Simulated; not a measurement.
# P3Ag3Ca3, PBE: a self-consistent calculation at fixed positions

Program: an electronic-structure code (development build), plane waves with its own PAW datasets. The cell is strained, with displaced atoms. It was generated, and needn't be a real material.

## Input

Lengths are in Å, energies in eV and positions fractional. Keys for the starting density, mixing and convergence are left out.

```yaml
crystal:
  lattice:
    - [7.120736, 0.047423, -0.054232]
    - [-3.519299, 6.112792, 0.026828]
    - [-0.032131, -0.000197, 4.331685]
  atoms:
    - { symbol: P, position: [0.329042, 0.664893, 0.991817] }
    - { symbol: P, position: [0.66903, 0.332425, 0.999006] }
    - { symbol: Ag, position: [0.25807, 0.003667, 0.002055] }
    - { symbol: Ag, position: [0.751059, 0.753237, 0.00808] }
    - { symbol: Ag, position: [0.996326, 0.249633, 0.002949] }
    - { symbol: Ca, position: [0.582908, 0.992609, 0.505209] }
    - { symbol: Ca, position: [0.406551, 0.40152, 0.502761] }
    - { symbol: Ca, position: [0.999134, 0.585296, 0.507208] }
    - { symbol: P, position: [0.003072, 0.001905, 0.493907] }
kpoints:
  mp_grid: { grid: [3, 3, 4], shift: [0.5, 0.5, 0.0] }
magnetization:
  spin_polarized: false
scf:
  occupations: { method: fermi_dirac, width: 0.055 }
  lower_state_search: "off"
hamiltonian:
  pseudopotentials: { kind: paw }
  xc: pbe
basis:
  ecutwfc: 420
```

## Result

- Free energy: -30496.1513 eV per cell, -3388.4613 eV per atom (its zero depends on the PAW datasets)
- Energy extrapolated to zero smearing: -30496.1510 eV per cell
- Valence electrons: 102
- k-points at the start of the run: 19
- Spin: not polarised

Electrons near each atom are the smooth valence density's integral over a sphere (radii in Å: P 1.39, Ag 1.40, Ca 1.40). The spheres may overlap, only waves up to 11 Å⁻¹ are summed, and the values aren't ionic charges.

| Atom | Electrons |
|---|---|
| P 1 | 4.45 |
| P 2 | 4.46 |
| Ag 3 | 18.06 |
| Ag 4 | 18.03 |
| Ag 5 | 18.06 |
| Ca 6 | 8.46 |
| Ca 7 | 8.46 |
| Ca 8 | 8.46 |
| P 9 | 4.42 |

Long-wave Fourier components of the smooth valence density, as the integral over the cell of the density times exp(-iG·r), in electrons:

| h k l | d, Å | Re | Im |
|---|---|---|---|
| 1 0 0 | 6.194 | 10.6 | -0.11 |
| 0 1 0 | 6.136 | 11.8 | -0.67 |
| 1 -1 0 | 6.123 | 10.2 | 0.14 |
| 0 0 1 | 4.331 | 27.9 | -0.51 |
| 1 0 -1 | 3.572 | 12.4 | 1.11 |
| 1 1 0 | 3.568 | -16.2 | -15.6 |
| 2 -1 0 | 3.560 | -15.2 | 16.8 |
| 1 -1 -1 | 3.558 | 12.7 | 1.47 |
| 0 1 1 | 3.539 | 13.9 | -0.68 |
| 0 1 -1 | 3.538 | 13.4 | 0.32 |
| 1 0 1 | 3.528 | 13.6 | 0.29 |
| 1 -2 0 | 3.527 | -13.4 | -15.2 |
| 1 -1 1 | 3.515 | 12.7 | -0.90 |
| 2 0 0 | 3.097 | -2.23 | 2.38 |

This state isn't known to be the ground state.
